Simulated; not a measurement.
# Tl3S3, a composed functional: a self-consistent calculation at fixed positions

Program: an electronic-structure code (development build), plane waves with its own PAW datasets. The cell is a crystal's, with a point defect. It was generated, and needn't be a real material.

## Input

Lengths are in Å, energies in eV and positions fractional. Keys for the starting density, mixing and convergence are left out.

```yaml
crystal:
  lattice:
    - [6.227547, -0.023728, -0.023532]
    - [-1.72578, 5.985357, 0.014681]
    - [-1.715337, -2.236189, 5.490472]
  atoms:
    - { symbol: Tl, position: [0.991539, 0.998638, 0.603915] }
    - { symbol: Tl, position: [0.631493, 0.990248, 0.000992] }
    - { symbol: Tl, position: [0.004215, 0.59765, 0.988342] }
    - { symbol: S, position: [0.42814, 0.431741, 0.085901] }
    - { symbol: S, position: [0.048011, 0.41159, 0.412124] }
    - { symbol: S, position: [0.431581, 0.087979, 0.438308] }
kpoints:
  mp_grid: { grid: [3, 3, 4], shift: [0.0, 0.5, 0.0] }
magnetization:
  spin_polarized: false
scf:
  occupations: { method: fermi_dirac, width: 0.057 }
  lower_state_search: "off"
hamiltonian:
  pseudopotentials: { kind: paw }
  xc: { exchange: rpw86, correlation: none }
basis:
  ecutwfc: 420
```

## Result

- Free energy: -36872.4162 eV per cell, -6145.4027 eV per atom (its zero depends on the PAW datasets)
- Energy extrapolated to zero smearing: -36872.3595 eV per cell
- Valence electrons: 57
- k-points at the start of the run: 19
- Spin: not polarised

Electrons near each atom are the smooth valence density's integral over a sphere (radii in Å: Tl 1.40, S 1.32). The spheres may overlap, only waves up to 11 Å⁻¹ are summed, and the values aren't ionic charges.

| Atom | Electrons |
|---|---|
| Tl 1 | 11.10 |
| Tl 2 | 11.10 |
| Tl 3 | 11.10 |
| S 4 | 4.93 |
| S 5 | 4.97 |
| S 6 | 4.92 |

Long-wave Fourier components of the smooth valence density, as its integral over the cell times exp(-iG·r), in electrons:

| h k l | d, Å | Re | Im |
|---|---|---|---|
| 0 1 0 | 5.537 | 7.89 | -0.25 |
| 1 0 0 | 5.518 | 9.60 | 2.45 |
| 0 0 1 | 5.487 | 8.04 | 0.30 |
| 1 -1 0 | 4.984 | -5.54 | 2.40 |
| 1 0 -1 | 4.959 | -5.34 | -0.35 |
| 0 1 -1 | 4.939 | -6.27 | 0.80 |
| 1 -1 -1 | 3.704 | -12.5 | -2.71 |
| 1 1 -1 | 3.685 | -11.6 | 6.43 |
| 1 -1 1 | 3.675 | -11.4 | 6.76 |
| 0 1 1 | 3.321 | -9.62 | 12.4 |
| 1 1 0 | 3.321 | -8.01 | 12.1 |
| 1 0 1 | 3.307 | -7.65 | 11.9 |
| 1 -2 0 | 2.976 | 3.31 | 8.12 |
| 2 -1 0 | 2.967 | -2.81 | -6.04 |

This state isn't known to be the ground state.
